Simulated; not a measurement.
# In3Au3Cs3, a composed functional: a self-consistent calculation at fixed positions

Program: an electronic-structure code (development build), plane waves with its own PAW datasets. The cell is a known structure type with other elements put in, then strained and with its atoms displaced. It was generated, and needn't be a real material.

## Input

Lengths are in Å, energies in eV and positions fractional. Keys for the starting density, mixing and convergence are left out.

```yaml
crystal:
  lattice:
    - [8.210862, 0.14947, 0.122073]
    - [-3.975986, 7.070898, -0.061226]
    - [0.061195, -0.00011, 4.294159]
  atoms:
    - { symbol: In, position: [0.262173, 0.995694, 0.015192] }
    - { symbol: In, position: [0.748581, 0.754323, 0.99288] }
    - { symbol: In, position: [0.004447, 0.247531, 0.001502] }
    - { symbol: Au, position: [0.00312, 0.997501, 0.530692] }
    - { symbol: Cs, position: [0.587669, 0.993171, 0.484439] }
    - { symbol: Cs, position: [0.424203, 0.421492, 0.502769] }
    - { symbol: Cs, position: [0.020086, 0.591155, 0.499557] }
    - { symbol: Au, position: [0.326615, 0.66074, 0.98657] }
    - { symbol: Au, position: [0.673315, 0.326565, 0.974308] }
kpoints:
  mp_grid: { grid: [3, 3, 4], shift: [0.0, 0.5, 0.5] }
magnetization:
  spin_polarized: false
scf:
  occupations: { method: fermi_dirac, width: 0.0948 }
  lower_state_search: "off"
hamiltonian:
  pseudopotentials: { kind: paw }
  xc: { exchange: { rpw86: 0.59, pbe: 0.41 }, correlation: lda }
basis:
  ecutwfc: 420
```

## Result

- Free energy: -74213.2855 eV per cell, -8245.9206 eV per atom (its zero depends on the PAW datasets)
- Energy extrapolated to zero smearing: -74213.2189 eV per cell
- Valence electrons: 123
- k-points at the start of the run: 18
- Spin: not polarised

Electrons near each atom are the smooth valence density's integral over a sphere (radii in Å: In 1.40, Au 1.40, Cs 1.40). The spheres may overlap, only waves up to 11 Å⁻¹ are summed, and the values aren't ionic charges.

| Atom | Electrons |
|---|---|
| In 1 | 11.47 |
| In 2 | 11.47 |
| In 3 | 11.48 |
| Au 4 | 17.89 |
| Cs 5 | 6.80 |
| Cs 6 | 6.79 |
| Cs 7 | 6.80 |
| Au 8 | 17.94 |
| Au 9 | 17.89 |

Long-wave Fourier components of the smooth valence density, as its integral over the cell times exp(-iG·r), in electrons:

| h k l | d, Å | Re | Im |
|---|---|---|---|
| 1 0 0 | 7.229 | 6.48 | -1.06 |
| 0 1 0 | 7.142 | 6.96 | 0.68 |
| 1 -1 0 | 7.005 | 4.31 | 1.39 |
| 0 0 1 | 4.293 | 28.9 | 5.50 |
| 1 1 0 | 4.185 | 28.7 | -8.21 |
| 2 -1 0 | 4.102 | 27.7 | 10.6 |
| 1 -2 0 | 4.055 | 27.9 | -12.0 |
| 1 0 1 | 3.732 | -16.9 | 1.55 |
| 1 -1 1 | 3.702 | -16.5 | 2.82 |
| 0 1 -1 | 3.681 | -15.4 | -0.60 |
| 0 1 1 | 3.678 | -14.3 | -1.18 |
| 1 0 -1 | 3.651 | -13.0 | -1.10 |
| 1 -1 -1 | 3.620 | -17.0 | -0.53 |
| 2 0 0 | 3.614 | -2.38 | -1.21 |

This state isn't known to be the ground state.
